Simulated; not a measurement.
# Cl2Sr3O5Co2, r2SCAN: a self-consistent calculation at fixed positions

Program: an electronic-structure code (development build), plane waves with its own PAW datasets. The cell is strained, with displaced atoms. It was generated, and needn't be a real material.

## Input

Lengths are in Å, energies in eV and positions fractional. Keys for the starting density, mixing and convergence are left out.

```yaml
crystal:
  lattice:
    - [0.004624, 3.860346, 0.001209]
    - [3.901757, 0.004624, 0.008996]
    - [1.925589, 1.928774, -11.905739]
  atoms:
    - { symbol: Cl, position: [0.297185, 0.288028, 0.424198] }
    - { symbol: Cl, position: [0.73328, 0.666755, 0.586044] }
    - { symbol: Sr, position: [0.148379, 0.181101, 0.685284] }
    - { symbol: Sr, position: [0.845769, 0.872844, 0.311587] }
    - { symbol: Sr, position: [0.976532, 0.990427, 0.989153] }
    - { symbol: O, position: [0.502901, 0.535097, 0.99609] }
    - { symbol: O, position: [0.107269, 0.595745, 0.826373] }
    - { symbol: O, position: [0.574876, 0.105286, 0.808811] }
    - { symbol: O, position: [0.902435, 0.39439, 0.188901] }
    - { symbol: O, position: [0.448724, 0.916366, 0.183876] }
    - { symbol: Co, position: [0.379338, 0.377797, 0.160709] }
    - { symbol: Co, position: [0.537219, 0.577178, 0.831493] }
kpoints:
  mp_grid: { grid: [5, 5, 2], shift: [0.0, 0.0, 0.0] }
magnetization:
  spin_polarized: false
scf:
  occupations: { method: fermi_dirac, width: 0.0342 }
  lower_state_search: "off"
hamiltonian:
  pseudopotentials: { kind: paw }
  xc: r2scan
total_charge: 2
basis:
  ecutwfc: 500
```

## Result

- Free energy: -25966.1614 eV per cell, -2163.8468 eV per atom (its zero depends on the PAW datasets)
- Energy extrapolated to zero smearing: -25966.1229 eV per cell
- Valence electrons: 106
- k-points at the start of the run: 26
- Spin: not polarised

Electrons near each atom are the smooth valence density's integral over a sphere (radii in Å: Cl 1.28, Sr 1.40, O 0.95, Co 1.39). The spheres may overlap, only waves up to 11 Å⁻¹ are summed, and the values aren't ionic charges.

| Atom | Electrons |
|---|---|
| Cl 1 | 6.12 |
| Cl 2 | 6.14 |
| Sr 3 | 8.09 |
| Sr 4 | 8.10 |
| Sr 5 | 7.92 |
| O 6 | 5.56 |
| O 7 | 5.70 |
| O 8 | 5.63 |
| O 9 | 5.62 |
| O 10 | 5.60 |
| Co 11 | 17.07 |
| Co 12 | 17.39 |

Long-wave Fourier components of the smooth valence density, as its integral over the cell times exp(-iG·r), in electrons:

| h k l | d, Å | Re | Im |
|---|---|---|---|
| 0 0 1 | 11.911 | 22.6 | 1.37 |
| 0 0 2 | 5.955 | -21.2 | 0.36 |
| 0 0 3 | 3.970 | -24.7 | 0.71 |
| 0 1 0 | 3.853 | -17.4 | -4.19 |
| 0 1 1 | 3.848 | -19.0 | -3.76 |
| 1 0 0 | 3.811 | -18.5 | -4.51 |
| 1 0 1 | 3.810 | -16.6 | -5.23 |
| 0 1 -1 | 3.508 | -1.07 | 4.81 |
| 0 1 2 | 3.495 | -9.63 | 3.32 |
| 1 0 -1 | 3.473 | -7.67 | -0.05 |
| 1 0 2 | 3.471 | -1.26 | -0.07 |
| 0 1 -2 | 3.026 | 17.3 | 3.27 |
| 0 1 3 | 3.012 | 14.1 | 4.54 |
| 1 0 -2 | 3.000 | 14.8 | 3.40 |

This state isn't known to be the ground state.
